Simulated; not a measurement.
# TeGe, a composed functional: a self-consistent calculation at fixed positions

Program: an electronic-structure code (development build), plane waves with its own PAW datasets. The cell is a known structure type with other elements put in, at an estimated volume. It was generated, and needn't be a real material.

## Input

Lengths are in Å, energies in eV and positions fractional. Keys for the starting density, mixing and convergence are left out.

```yaml
crystal:
  lattice:
    - [0.0, 3.007137, 3.007137]
    - [3.007137, 0.0, 3.007137]
    - [3.007137, 3.007137, 0.0]
  atoms:
    - { symbol: Te, position: [0.5, 0.5, 0.5] }
    - { symbol: Ge, position: [0.0, 0.0, 0.0] }
kpoints:
  mp_grid: { grid: [5, 5, 5], shift: [0.0, 0.0, 0.0] }
magnetization:
  spin_polarized: false
scf:
  occupations: { method: fermi_dirac, width: 0.0605 }
  lower_state_search: "off"
hamiltonian:
  pseudopotentials: { kind: paw }
  xc: { exchange: rpbe, correlation: lda }
basis:
  ecutwfc: 420
```

## Result

- Free energy: -11384.6486 eV per cell, -5692.3243 eV per atom (its zero depends on the PAW datasets)
- Energy extrapolated to zero smearing: -11384.6484 eV per cell
- Valence electrons: 30
- k-points at the start of the run: 10
- Spin: not polarised

Electrons near each atom are the smooth valence density's integral over a sphere (radii in Å: Te 1.40, Ge 1.40). The spheres may overlap, only waves up to 11 Å⁻¹ are summed, and the values aren't ionic charges.

| Atom | Electrons |
|---|---|
| Te 1 | 14.13 |
| Ge 2 | 12.60 |

Long-wave Fourier components of the smooth valence density, as its integral over the cell times exp(-iG·r), in electrons:

| h k l | d, Å | Re | Im |
|---|---|---|---|
| 1 1 1 | 3.472 | -0.22 | 0.00 |
| 0 0 1 | 3.472 | -0.22 | 0.00 |
| 0 1 0 | 3.472 | -0.22 | 0.00 |
| 1 0 0 | 3.472 | -0.22 | 0.00 |
| 0 1 1 | 3.007 | 19.1 | 0.00 |
| 1 0 1 | 3.007 | 19.1 | 0.00 |
| 1 1 0 | 3.007 | 19.1 | 0.00 |
| 1 2 1 | 2.126 | 14.1 | 0.00 |
| 2 1 1 | 2.126 | 14.1 | 0.00 |
| 0 1 -1 | 2.126 | 14.1 | 0.00 |
| 1 0 -1 | 2.126 | 14.1 | 0.00 |
| 1 1 2 | 2.126 | 14.1 | 0.00 |
| 1 -1 0 | 2.126 | 14.1 | 0.00 |
| 0 1 2 | 1.813 | 1.56 | 0.00 |

This state isn't known to be the ground state.
